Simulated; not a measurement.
# Nb2S2C, a composed functional: a self-consistent calculation at fixed positions

Program: an electronic-structure code (development build), plane waves with its own PAW datasets. The cell matches entry 1532143 of the Crystallography Open Database, at 0.978 times its volume per atom.

## Input

Lengths are in Å, energies in eV and positions fractional. Keys for the starting density, mixing and convergence are left out.

```yaml
crystal:
  lattice:
    - [1.624666, 2.813997, 0.0]
    - [-1.624666, 2.813997, 0.0]
    - [0.0, -1.875998, 8.424375]
  atoms:
    - { symbol: Nb, position: [0.374, 0.374, 0.122] }
    - { symbol: Nb, position: [0.626, 0.626, 0.878] }
    - { symbol: S, position: [0.23, 0.23, 0.69] }
    - { symbol: S, position: [0.77, 0.77, 0.31] }
    - { symbol: C, position: [0.0, 0.0, 0.0] }
kpoints:
  mp_grid: { grid: [4, 4, 1], shift: [0, 0, 0] }
magnetization:
  spin_polarized: false
scf:
  occupations: { method: cold, width: 0.0331 }
hamiltonian:
  pseudopotentials: { kind: paw }
  xc:
    exchange: pbe
    correlation: pbe
    exx: { coeff: 0.319, omega: 0.196 }
basis:
  ecutwfc: 420
```

## Result

The hybrid ran on the mesh above. Its free energy and density were then corrected to a 6×6×2 mesh, by adding the change that a PBE run showed between the two meshes.

- Free energy: -11170.4202 eV per cell, -2234.0840 eV per atom (its zero depends on the PAW datasets)
- Valence electrons: 42
- k-points at the start of the run: 7
- Spin: not polarised

Electrons near each atom are the smooth valence density's integral over a sphere (radii in Å: Nb 1.40, S 1.32, C 1.06). The spheres may overlap, only waves up to 11 Å⁻¹ are summed, and the values aren't ionic charges.

| Atom | Electrons |
|---|---|
| Nb 1 | 11.91 |
| Nb 2 | 11.91 |
| S 3 | 5.47 |
| S 4 | 5.47 |
| C 5 | 4.28 |

Long-wave Fourier components of the smooth valence density, as its integral over the cell times exp(-iG·r), in electrons:

| h k l | d, Å | Re | Im |
|---|---|---|---|
| 0 0 1 | 8.424 | 16.7 | 0.00 |
| 0 0 2 | 4.212 | -1.92 | 0.00 |
| 0 0 3 | 2.808 | -1.90 | 0.00 |
| 0 1 0 | 2.797 | -5.92 | 0.00 |
| 1 0 0 | 2.797 | -5.92 | 0.00 |
| 1 1 -1 | 2.797 | -5.93 | 0.00 |
| 0 1 -1 | 2.747 | -2.29 | 0.00 |
| 1 0 -1 | 2.747 | -2.29 | 0.00 |
| 1 1 0 | 2.747 | -2.31 | 0.00 |
| 0 1 1 | 2.571 | -5.72 | 0.00 |
| 1 0 1 | 2.571 | -5.72 | 0.00 |
| 1 1 -2 | 2.571 | -5.69 | 0.00 |
| 0 1 -2 | 2.459 | 10.9 | 0.00 |
| 1 0 -2 | 2.459 | 10.9 | 0.00 |

This state isn't known to be the ground state.
